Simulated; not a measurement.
# O8H4Co4, PBE +U: a self-consistent calculation at fixed positions

Program: an electronic-structure code (development build), plane waves with its own PAW datasets. The cell is a known structure type with other elements put in, at an estimated volume. It was generated, and needn't be a real material.

## Input

Lengths are in Å, energies in eV and positions fractional. Keys for the starting density, mixing and convergence are left out.

```yaml
crystal:
  lattice:
    - [4.23170423, 0.0, 0.0]
    - [0.0, 9.16338285, 0.0]
    - [0.0, 0.0, 2.77928107]
  atoms:
    - { symbol: O, position: [0.7006, 0.1955, 0.25], spin: 0.0 }
    - { symbol: O, position: [0.2994, 0.8045, 0.75], spin: 0.0 }
    - { symbol: O, position: [0.2006, 0.3045, 0.75], spin: 0.0 }
    - { symbol: O, position: [0.7994, 0.6955, 0.25], spin: 0.0 }
    - { symbol: H, position: [0.4031, 0.0883, 0.25], spin: 0.0 }
    - { symbol: H, position: [0.5969, 0.9117, 0.75], spin: 0.0 }
    - { symbol: H, position: [0.9031, 0.4117, 0.75], spin: 0.0 }
    - { symbol: H, position: [0.0969, 0.5883, 0.25], spin: 0.0 }
    - { symbol: Co, position: [0.0515, 0.8557, 0.25], spin: 3.0 }
    - { symbol: Co, position: [0.9485, 0.1443, 0.75], spin: 3.0 }
    - { symbol: Co, position: [0.5515, 0.6443, 0.75], spin: 3.0 }
    - { symbol: Co, position: [0.4485, 0.3557, 0.25], spin: 3.0 }
    - { symbol: O, position: [0.1943, 0.0551, 0.25], spin: 0.0 }
    - { symbol: O, position: [0.8057, 0.9449, 0.75], spin: 0.0 }
    - { symbol: O, position: [0.6943, 0.4449, 0.75], spin: 0.0 }
    - { symbol: O, position: [0.3057, 0.5551, 0.25], spin: 0.0 }
kpoints:
  mp_grid: { grid: [4, 2, 6], shift: [0.5, 0.0, 0.5] }
magnetization:
  spin_polarized: true
scf:
  occupations: { method: fermi_dirac, width: 0.0114 }
  lower_state_search: "off"
hamiltonian:
  pseudopotentials: { kind: paw }
  xc: pbe
  hubbard:
    projectors: all-electron-ortho-atomic
    sites: [{ species: Co, l: d, u_eff: 3.72 }]
basis:
  ecutwfc: 420
```

## Result

- Free energy: -25094.4033 eV per cell, -1568.4002 eV per atom (its zero depends on the PAW datasets)
- Energy extrapolated to zero smearing: -25094.4033 eV per cell
- Valence electrons: 120
- k-points at the start of the run: 12
- Spin: collinear, with every site's spin moment under 0.01 μB

Electrons near each atom are the smooth valence density's integral over a sphere (radii in Å: O 0.95, H 0.66, Co 1.39). The spheres may overlap, only waves up to 11 Å⁻¹ are summed, and the values aren't ionic charges.

| Atom | Electrons |
|---|---|
| O 1 | 5.85 |
| O 2 | 5.85 |
| O 3 | 5.85 |
| O 4 | 5.85 |
| H 5 | 1.18 |
| H 6 | 1.18 |
| H 7 | 1.18 |
| H 8 | 1.18 |
| Co 9 | 18.50 |
| Co 10 | 18.50 |
| Co 11 | 18.50 |
| Co 12 | 18.50 |
| O 13 | 5.99 |
| O 14 | 5.99 |
| O 15 | 5.99 |
| O 16 | 5.99 |

Long-wave Fourier components of the smooth valence density, as the integral over the cell of the density times exp(-iG·r), in electrons:

| h k l | d, Å | Re | Im |
|---|---|---|---|
| 0 2 0 | 4.582 | -12.9 | 0.00 |
| 1 1 0 | 3.842 | 34.9 | 0.00 |
| 1 -1 0 | 3.842 | 34.9 | 0.00 |
| 1 2 0 | 3.109 | 14.6 | 0.00 |
| 1 -2 0 | 3.109 | -14.6 | 0.00 |
| 1 3 0 | 2.477 | -31.8 | 0.00 |
| 1 -3 0 | 2.477 | -31.8 | 0.00 |
| 0 2 1 | 2.376 | 21.9 | 0.00 |
| 0 2 -1 | 2.376 | -21.9 | 0.00 |
| 1 0 1 | 2.323 | -14.4 | 0.00 |
| 1 0 -1 | 2.323 | 14.4 | 0.00 |
| 0 4 0 | 2.291 | -33.2 | 0.00 |
| 1 1 1 | 2.252 | 34.5 | 0.00 |
| 1 1 -1 | 2.252 | -34.5 | 0.00 |

This state isn't known to be the ground state.
